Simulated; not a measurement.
# C2SH, a composed functional: a self-consistent calculation at fixed positions

Program: an electronic-structure code (development build), plane waves with its own PAW datasets. The system is an isolated atom, molecule or cluster in a periodic box.

## Input

Lengths are in Å, energies in eV and positions fractional. Keys for the starting density, mixing and convergence are left out.

```yaml
crystal:
  lattice:
    - [9.935587, 0.0, 0.0]
    - [0.0, 12.019069, 0.0]
    - [0.0, 0.0, 12.693086]
  atoms:
    - { symbol: C, position: [0.484189728, 0.405488837, 0.524003713], spin: 1.0 }
    - { symbol: C, position: [0.505819213, 0.488520043, 0.466936203] }
    - { symbol: S, position: [0.515810272, 0.594511163, 0.383212853] }
    - { symbol: H, position: [0.487608541, 0.416948364, 0.616787147] }
kpoints:
  mp_grid: { grid: [1, 1, 1], shift: [0, 0, 0] }
magnetization:
  spin_polarized: true
scf:
  occupations: { method: fermi_dirac, width: 0.0907 }
hamiltonian:
  pseudopotentials: { kind: paw }
  xc: { exchange: pbesol, correlation: pbesol, exx: { coeff: 0.25 } }
basis:
  ecutwfc: 420
```

## Result

- Free energy: -1397.6774 eV per cell, -349.4193 eV per atom (its zero depends on the PAW datasets)
- Energy extrapolated to zero smearing: -1397.6774 eV per cell
- Valence electrons: 15
- k-points at the start of the run: 1
- Spin: collinear
- Total spin moment of the cell: about 1.0 μB

Electrons near each atom are the smooth valence density's integral over a sphere (radii in Å: C 1.06, S 1.32, H 0.66). The spheres may overlap, only waves up to 11 Å⁻¹ are summed, and the values aren't ionic charges. The spin moments are the program's own, from other spheres that don't overlap.

| Atom | Electrons | Spin moment, μB |
|---|---|---|
| C 1 | 4.25 | 0.10 |
| C 2 | 4.40 | -0.02 |
| S 3 | 5.41 | 0.18 |
| H 4 | 0.71 | -0.01 |

Long-wave Fourier components of the smooth valence density, as its integral over the cell times exp(-iG·r), in electrons:

| h k l | d, Å | Re | Im |
|---|---|---|---|
| 0 0 1 | 12.693 | -12.6 | -3.45 |
| 0 1 0 | 12.019 | -12.5 | 0.19 |
| 1 0 0 | 9.936 | -14.0 | 0.22 |
| 0 1 1 | 8.727 | 13.1 | 3.31 |
| 0 1 -1 | 8.727 | 8.10 | -2.34 |
| 1 0 1 | 7.824 | 12.3 | 3.06 |
| 1 0 -1 | 7.824 | 11.3 | -3.25 |
| 1 1 0 | 7.658 | 11.2 | -0.30 |
| 1 -1 0 | 7.658 | 12.3 | -0.08 |
| 1 1 1 | 6.557 | -12.2 | -2.88 |
| 1 1 -1 | 6.557 | -6.80 | 2.04 |
| 1 -1 1 | 6.557 | -8.43 | -2.12 |
| 1 -1 -1 | 6.557 | -12.3 | 3.32 |
| 0 0 2 | 6.346 | 7.31 | 4.41 |

This state isn't known to be the ground state.
